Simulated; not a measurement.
# Mg4Pt2Si2, a composed functional: a self-consistent calculation at fixed positions

Program: an electronic-structure code (development build), plane waves with its own PAW datasets. The cell is strained, with displaced atoms. It was generated, and needn't be a real material.

## Input

Lengths are in Å, energies in eV and positions fractional. Keys for the starting density, mixing and convergence are left out.

```yaml
crystal:
  lattice:
    - [2.149262, 3.658479, -0.015649]
    - [-2.146174, 3.656696, 0.019693]
    - [-0.070966, 0.004689, 8.544654]
  atoms:
    - { symbol: Mg, position: [0.357221, 0.260957, 0.597652] }
    - { symbol: Mg, position: [0.691361, 0.74076, 0.044058] }
    - { symbol: Mg, position: [0.35505, 0.308487, 0.917246] }
    - { symbol: Mg, position: [0.688868, 0.652022, 0.44879] }
    - { symbol: Pt, position: [0.354767, 0.281605, 0.202204] }
    - { symbol: Pt, position: [0.753278, 0.671735, 0.796566] }
    - { symbol: Si, position: [0.954917, 0.061464, 0.241284] }
    - { symbol: Si, position: [0.926363, 0.116937, 0.712396] }
kpoints:
  mp_grid: { grid: [5, 5, 2], shift: [0.5, 0.0, 0.5] }
magnetization:
  spin_polarized: false
scf:
  occupations: { method: fermi_dirac, width: 0.0314 }
  lower_state_search: "off"
hamiltonian:
  pseudopotentials: { kind: paw }
  xc: { exchange: b88, correlation: vwn5 }
basis:
  ecutwfc: 420
```

## Result

- Free energy: -34370.4858 eV per cell, -4296.3107 eV per atom (its zero depends on the PAW datasets)
- Energy extrapolated to zero smearing: -34370.4804 eV per cell
- Valence electrons: 84
- k-points at the start of the run: 25
- Spin: not polarised

Electrons near each atom are the smooth valence density's integral over a sphere (radii in Å: Mg 1.40, Pt 1.40, Si 1.40). The spheres may overlap, only waves up to 11 Å⁻¹ are summed, and the values aren't ionic charges.

| Atom | Electrons |
|---|---|
| Mg 1 | 9.33 |
| Mg 2 | 9.87 |
| Mg 3 | 9.56 |
| Mg 4 | 8.91 |
| Pt 5 | 17.37 |
| Pt 6 | 17.58 |
| Si 7 | 3.66 |
| Si 8 | 3.87 |

Long-wave Fourier components of the smooth valence density, as the integral over the cell of the density times exp(-iG·r), in electrons:

| h k l | d, Å | Re | Im |
|---|---|---|---|
| 0 0 1 | 8.544 | 9.90 | 4.53 |
| 0 0 2 | 4.272 | -6.90 | -1.47 |
| 1 0 0 | 3.705 | -19.6 | 6.24 |
| 0 1 0 | 3.702 | -13.9 | -4.14 |
| 1 1 0 | 3.658 | -37.3 | 5.35 |
| 1 0 -1 | 3.416 | 8.11 | -3.58 |
| 0 1 1 | 3.416 | -10.3 | -2.38 |
| 1 0 1 | 3.382 | -13.1 | 4.21 |
| 0 1 -1 | 3.379 | 8.45 | 4.93 |
| 1 1 1 | 3.364 | -2.19 | 0.89 |
| 1 1 -1 | 3.361 | -12.8 | 10.4 |
| 0 0 3 | 2.848 | -13.0 | 2.93 |
| 0 1 2 | 2.819 | -12.5 | 0.47 |
| 1 0 -2 | 2.818 | 6.54 | 0.14 |

This state isn't known to be the ground state.
